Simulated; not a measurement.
# SbS4Cu3, PBE: a self-consistent calculation at fixed positions

Program: an electronic-structure code (development build), plane waves with its own PAW datasets. The cell is strained, with displaced atoms. It was generated, and needn't be a real material.

## Input

Lengths are in Å, energies in eV and positions fractional. Keys for the starting density, mixing and convergence are left out.

```yaml
crystal:
  lattice:
    - [-0.056085, 5.40886, 0.015099]
    - [5.36693, -0.056085, -0.029529]
    - [2.684952, 2.661289, -5.417391]
  atoms:
    - { symbol: Sb, position: [0.997269, 0.009088, 0.998729] }
    - { symbol: S, position: [0.37311, 0.369654, 0.749854] }
    - { symbol: S, position: [0.616221, 0.123001, 0.257951] }
    - { symbol: S, position: [0.876293, 0.875693, 0.741558] }
    - { symbol: S, position: [0.135738, 0.626324, 0.246231] }
    - { symbol: Cu, position: [0.758936, 0.245564, 0.497872] }
    - { symbol: Cu, position: [0.262193, 0.754395, 0.498542] }
    - { symbol: Cu, position: [0.517274, 0.502969, 0.994271] }
kpoints:
  mp_grid: { grid: [4, 4, 4], shift: [0.0, 0.5, 0.0] }
magnetization:
  spin_polarized: false
scf:
  occupations: { method: fermi_dirac }
  lower_state_search: "off"
hamiltonian:
  pseudopotentials: { kind: paw }
  xc: pbe
basis:
  ecutwfc: 420
```

## Result

- Free energy: -29969.7610 eV per cell, -3746.2201 eV per atom (its zero depends on the PAW datasets)
- Energy extrapolated to zero smearing: -29969.7506 eV per cell
- Valence electrons: 96
- k-points at the start of the run: 32
- Spin: not polarised

Electrons near each atom are the smooth valence density's integral over a sphere (radii in Å: Sb 1.40, S 1.32, Cu 1.40). The spheres may overlap, only waves up to 11 Å⁻¹ are summed, and the values aren't ionic charges.

| Atom | Electrons |
|---|---|
| Sb 1 | 13.34 |
| S 2 | 5.50 |
| S 3 | 5.49 |
| S 4 | 5.48 |
| S 5 | 5.42 |
| Cu 6 | 18.68 |
| Cu 7 | 18.72 |
| Cu 8 | 18.67 |

Long-wave Fourier components of the smooth valence density, as its integral over the cell times exp(-iG·r), in electrons:

| h k l | d, Å | Re | Im |
|---|---|---|---|
| 0 0 1 | 5.410 | -5.45 | 0.32 |
| 1 0 0 | 4.848 | -5.81 | 1.61 |
| 0 1 1 | 4.828 | -6.48 | -0.74 |
| 1 0 1 | 4.827 | -5.05 | 1.54 |
| 0 1 0 | 4.787 | -4.16 | -0.39 |
| 1 -1 0 | 3.849 | -5.68 | 1.43 |
| 1 1 1 | 3.770 | -5.68 | -0.47 |
| 1 -1 -1 | 3.154 | 53.3 | -14.9 |
| 1 -1 1 | 3.119 | 53.4 | 9.46 |
| 1 1 2 | 3.099 | 53.4 | -13.3 |
| 1 1 0 | 3.087 | 52.9 | 6.75 |
| 0 1 2 | 3.009 | -4.57 | -1.01 |
| 1 0 -1 | 3.008 | -5.29 | 1.68 |
| 1 0 2 | 2.993 | -6.17 | 0.65 |

This state isn't known to be the ground state.
